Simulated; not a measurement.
# Os4Fe2, a composed functional: a self-consistent calculation at fixed positions

Program: an electronic-structure code (development build), plane waves with its own PAW datasets. The cell is a known structure type with other elements put in, then strained and with its atoms displaced. It was generated, and needn't be a real material.

## Input

Lengths are in Å, energies in eV and positions fractional. Keys for the starting density, mixing and convergence are left out.

```yaml
crystal:
  lattice:
    - [0.024559, 3.249834, 3.252098]
    - [3.241384, 0.010091, 3.266566]
    - [3.242892, 3.26581, 0.008583]
  atoms:
    - { symbol: Os, position: [0.604368, 0.605578, 0.652143] }
    - { symbol: Os, position: [0.125081, 0.641617, 0.606074] }
    - { symbol: Os, position: [0.608385, 0.637071, 0.103283] }
    - { symbol: Os, position: [0.616132, 0.152163, 0.580973] }
    - { symbol: Fe, position: [0.021489, 0.982611, 0.987659] }
    - { symbol: Fe, position: [0.270165, 0.247049, 0.243083] }
kpoints:
  mp_grid: { grid: [5, 5, 5], shift: [0.0, 0.5, 0.5] }
magnetization:
  spin_polarized: false
scf:
  occupations: { method: gaussian, width: 0.0737 }
  lower_state_search: "off"
hamiltonian:
  pseudopotentials: { kind: paw }
  xc: { exchange: b88, correlation: none }
basis:
  ecutwfc: 420
```

## Result

- Free energy: -54076.1711 eV per cell, -9012.6952 eV per atom (its zero depends on the PAW datasets)
- Energy extrapolated to zero smearing: -54076.1600 eV per cell
- Valence electrons: 96
- k-points at the start of the run: 63
- Spin: not polarised

Electrons near each atom are the smooth valence density's integral over a sphere (radii in Å: Os 1.40, Fe 1.40). The spheres may overlap, only waves up to 11 Å⁻¹ are summed, and the values aren't ionic charges.

| Atom | Electrons |
|---|---|
| Os 1 | 16.71 |
| Os 2 | 16.68 |
| Os 3 | 16.74 |
| Os 4 | 16.66 |
| Fe 5 | 16.27 |
| Fe 6 | 16.28 |

Long-wave Fourier components of the smooth valence density, as its integral over the cell times exp(-iG·r), in electrons:

| h k l | d, Å | Re | Im |
|---|---|---|---|
| 1 1 1 | 3.765 | 0.27 | -3.95 |
| 0 0 1 | 3.751 | -2.51 | 2.69 |
| 0 1 0 | 3.749 | -3.43 | 3.26 |
| 1 0 0 | 3.727 | -6.59 | -1.30 |
| 1 1 0 | 3.255 | 5.00 | 1.19 |
| 1 0 1 | 3.253 | -0.68 | 0.50 |
| 0 1 1 | 3.230 | -2.15 | 1.43 |
| 0 1 -1 | 2.303 | 19.5 | 4.77 |
| 1 1 2 | 2.301 | 18.7 | 3.30 |
| 1 2 1 | 2.301 | 19.1 | -0.14 |
| 2 1 1 | 2.299 | 18.7 | -0.92 |
| 1 0 -1 | 2.284 | 18.3 | -2.13 |
| 1 -1 0 | 2.283 | 18.7 | -4.64 |
| 2 2 1 | 1.966 | 13.9 | -14.5 |

This state isn't known to be the ground state.
